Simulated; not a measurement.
# Se6Tl6B2, r2SCAN: a self-consistent calculation at fixed positions

Program: an electronic-structure code (development build), plane waves with its own PAW datasets. The cell is a known structure type with other elements put in, at an estimated volume. It was generated, and needn't be a real material.

## Input

Lengths are in Å, energies in eV and positions fractional. Keys for the starting density, mixing and convergence are left out.

```yaml
crystal:
  lattice:
    - [5.669793, 0.0, 0.0]
    - [0.0, 10.101271, 0.0]
    - [-0.98534, 0.0, 6.897442]
  atoms:
    - { symbol: Se, position: [0.6772, 0.25, 0.4384] }
    - { symbol: Se, position: [0.3228, 0.75, 0.5616] }
    - { symbol: Tl, position: [0.7298, 0.5553, 0.329] }
    - { symbol: Tl, position: [0.2702, 0.0553, 0.671] }
    - { symbol: Tl, position: [0.2702, 0.4447, 0.671] }
    - { symbol: Tl, position: [0.7298, 0.9447, 0.329] }
    - { symbol: B, position: [0.396, 0.25, 0.254] }
    - { symbol: B, position: [0.604, 0.75, 0.746] }
    - { symbol: Se, position: [0.2461, 0.0858, 0.1722] }
    - { symbol: Se, position: [0.7539, 0.5858, 0.8278] }
    - { symbol: Se, position: [0.7539, 0.9142, 0.8278] }
    - { symbol: Se, position: [0.2461, 0.4142, 0.1722] }
    - { symbol: Tl, position: [0.8232, 0.25, 0.9746] }
    - { symbol: Tl, position: [0.1768, 0.75, 0.0254] }
kpoints:
  mp_grid: { grid: [3, 2, 3], shift: [0.0, 0.5, 0.0] }
magnetization:
  spin_polarized: false
scf:
  occupations: { method: fermi_dirac }
  lower_state_search: "off"
hamiltonian:
  pseudopotentials: { kind: paw }
  xc: r2scan
basis:
  ecutwfc: 500
```

## Result

- Free energy: -101938.8417 eV per cell, -7281.3458 eV per atom (its zero depends on the PAW datasets)
- Energy extrapolated to zero smearing: -101938.8416 eV per cell
- Valence electrons: 180
- k-points at the start of the run: 5
- Spin: not polarised

Electrons near each atom are the smooth valence density's integral over a sphere (radii in Å: Se 1.40, Tl 1.40, B 1.15). The spheres may overlap, only waves up to 11 Å⁻¹ are summed, and the values aren't ionic charges.

| Atom | Electrons |
|---|---|
| Se 1 | 15.20 |
| Se 2 | 15.20 |
| Tl 3 | 11.15 |
| Tl 4 | 11.15 |
| Tl 5 | 11.15 |
| Tl 6 | 11.15 |
| B 7 | 3.17 |
| B 8 | 3.17 |
| Se 9 | 15.21 |
| Se 10 | 15.21 |
| Se 11 | 15.21 |
| Se 12 | 15.21 |
| Tl 13 | 11.16 |
| Tl 14 | 11.16 |

Long-wave Fourier components of the smooth valence density, as the integral over the cell of the density times exp(-iG·r), in electrons:

| h k l | d, Å | Re | Im |
|---|---|---|---|
| 0 0 1 | 6.897 | 1.01 | 0.00 |
| 0 1 1 | 5.696 | -25.2 | 0.00 |
| 0 1 -1 | 5.696 | 25.2 | 0.00 |
| 1 0 0 | 5.613 | -10.8 | 0.00 |
| 0 2 0 | 5.051 | 4.96 | 0.00 |
| 1 1 0 | 4.906 | -1.81 | 0.00 |
| 1 -1 0 | 4.906 | 1.81 | 0.00 |
| 1 0 -1 | 4.690 | 32.6 | 0.00 |
| 1 1 -1 | 4.254 | -18.8 | 0.00 |
| 1 -1 -1 | 4.254 | 18.8 | 0.00 |
| 1 0 1 | 4.080 | 10.8 | 0.00 |
| 0 2 1 | 4.075 | 4.57 | 0.00 |
| 0 2 -1 | 4.075 | 4.57 | 0.00 |
| 1 1 1 | 3.783 | -6.00 | 0.00 |

This state isn't known to be the ground state.
